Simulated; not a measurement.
# Mg3Ce, PBE: a self-consistent calculation at fixed positions

Program: an electronic-structure code (development build), plane waves with its own PAW datasets. The cell is a slab in vacuum. It was generated, and needn't be a real material.

## Input

Lengths are in Å, energies in eV and positions fractional. Keys for the starting density, mixing and convergence are left out.

```yaml
crystal:
  lattice:
    - [5.420952, 0.0, 0.0]
    - [-0.006669, 5.375663, 0.0]
    - [0.0, 0.0, 15.836394]
  atoms:
    - { symbol: Mg, position: [0.139001, 0.404468, 0.073924] }
    - { symbol: Mg, position: [0.565087, 0.898398, 0.047917] }
    - { symbol: Mg, position: [0.097434, 0.823317, 0.168806] }
    - { symbol: Ce, position: [0.615728, 0.356899, 0.159786] }
kpoints:
  mp_grid: { grid: [4, 4, 1], shift: [0.0, 0.5, 0.0] }
magnetization:
  spin_polarized: false
scf:
  occupations: { method: fermi_dirac }
  lower_state_search: "off"
hamiltonian:
  pseudopotentials: { kind: paw }
  xc: pbe
basis:
  ecutwfc: 420
```

## Result

- Free energy: -12343.4021 eV per cell, -3085.8505 eV per atom (its zero depends on the PAW datasets)
- Energy extrapolated to zero smearing: -12343.1576 eV per cell
- Valence electrons: 42
- k-points at the start of the run: 8
- Spin: not polarised

Electrons near each atom are the smooth valence density's integral over a sphere (radii in Å: Mg 1.40, Ce 1.40). The spheres may overlap, only waves up to 11 Å⁻¹ are summed, and the values aren't ionic charges.

| Atom | Electrons |
|---|---|
| Mg 1 | 8.91 |
| Mg 2 | 8.79 |
| Mg 3 | 8.79 |
| Ce 4 | 9.33 |

Long-wave Fourier components of the smooth valence density, as its integral over the cell times exp(-iG·r), in electrons:

| h k l | d, Å | Re | Im |
|---|---|---|---|
| 0 0 1 | 15.836 | 29.2 | -25.6 |
| 0 0 2 | 7.918 | 4.12 | -30.1 |
| 1 0 0 | 5.421 | -1.59 | -2.62 |
| 0 1 0 | 5.376 | -1.65 | 1.38 |
| 0 0 3 | 5.279 | -10.4 | -16.3 |
| 1 0 1 | 5.129 | -4.21 | -3.21 |
| 1 0 -1 | 5.129 | -0.81 | -0.95 |
| 0 1 1 | 5.090 | 0.00 | 2.81 |
| 0 1 -1 | 5.090 | -1.42 | -1.33 |
| 1 0 2 | 4.473 | -7.12 | -1.22 |
| 1 0 -2 | 4.473 | -1.58 | -0.01 |
| 0 1 2 | 4.448 | 1.43 | 2.48 |
| 0 1 -2 | 4.448 | 1.27 | -3.05 |
| 0 0 4 | 3.959 | -7.64 | -2.83 |

This state isn't known to be the ground state.
